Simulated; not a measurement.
# SrOCN, RPBE: a self-consistent calculation at fixed positions

Program: an electronic-structure code (development build), plane waves with its own PAW datasets. The cell is a known structure type with other elements put in, at an estimated volume, with no exact symmetry. It was generated, and needn't be a real material.

## Input

Lengths are in Å, energies in eV and positions fractional. Keys for the starting density, mixing and convergence are left out.

```yaml
crystal:
  lattice:
    - [1.28036903, -3.5284601, -0.0539886]
    - [0.02736132, 1.93883927, -3.28106064]
    - [4.75317855, 3.56513642, 0.02780452]
  atoms:
    - { symbol: Sr, position: [0.467174, 0.509956, 0.484231] }
    - { symbol: O, position: [0.952387, 0.095363, 0.768989] }
    - { symbol: C, position: [0.018237, 0.01158, 0.974805] }
    - { symbol: "N", position: [0.019123, 0.86865, 0.224783] }
kpoints:
  mp_grid: { grid: [6, 5, 3], shift: [0.0, 0.0, 0.5] }
magnetization:
  spin_polarized: false
scf:
  occupations: { method: fermi_dirac }
  lower_state_search: "off"
hamiltonian:
  pseudopotentials: { kind: paw }
  xc: rpbe
basis:
  ecutwfc: 420
```

## Result

- Free energy: -4757.2477 eV per cell, -1189.3119 eV per atom (its zero depends on the PAW datasets)
- Energy extrapolated to zero smearing: -4757.2122 eV per cell
- Valence electrons: 25
- k-points at the start of the run: 46
- Spin: not polarised

Electrons near each atom are the smooth valence density's integral over a sphere (radii in Å: Sr 1.40, O 0.95, C 1.06, N 1.02). The spheres may overlap, only waves up to 11 Å⁻¹ are summed, and the values aren't ionic charges.

| Atom | Electrons |
|---|---|
| Sr 1 | 8.11 |
| O 2 | 6.12 |
| C 3 | 5.22 |
| N 4 | 4.94 |

Long-wave Fourier components of the smooth valence density, as its integral over the cell times exp(-iG·r), in electrons:

| h k l | d, Å | Re | Im |
|---|---|---|---|
| 0 0 1 | 5.566 | -2.91 | 0.58 |
| 0 1 0 | 3.307 | 3.53 | 0.23 |
| 1 0 0 | 3.274 | 5.32 | -0.45 |
| 1 -1 -1 | 3.167 | 4.42 | -2.07 |
| 0 1 1 | 3.136 | 13.0 | 1.78 |
| 1 0 -1 | 3.069 | 9.57 | -0.79 |
| 1 -1 0 | 3.031 | 11.4 | 1.79 |
| 0 0 2 | 2.783 | -1.16 | 1.31 |
| 1 0 1 | 2.627 | 4.94 | 2.17 |
| 0 1 -1 | 2.619 | 1.82 | -2.26 |
| 1 -1 -2 | 2.539 | 2.77 | -1.13 |
| 0 1 2 | 2.381 | -5.50 | 0.24 |
| 1 -1 1 | 2.341 | -6.04 | -0.22 |
| 1 0 -2 | 2.334 | -7.48 | -1.48 |

This state isn't known to be the ground state.
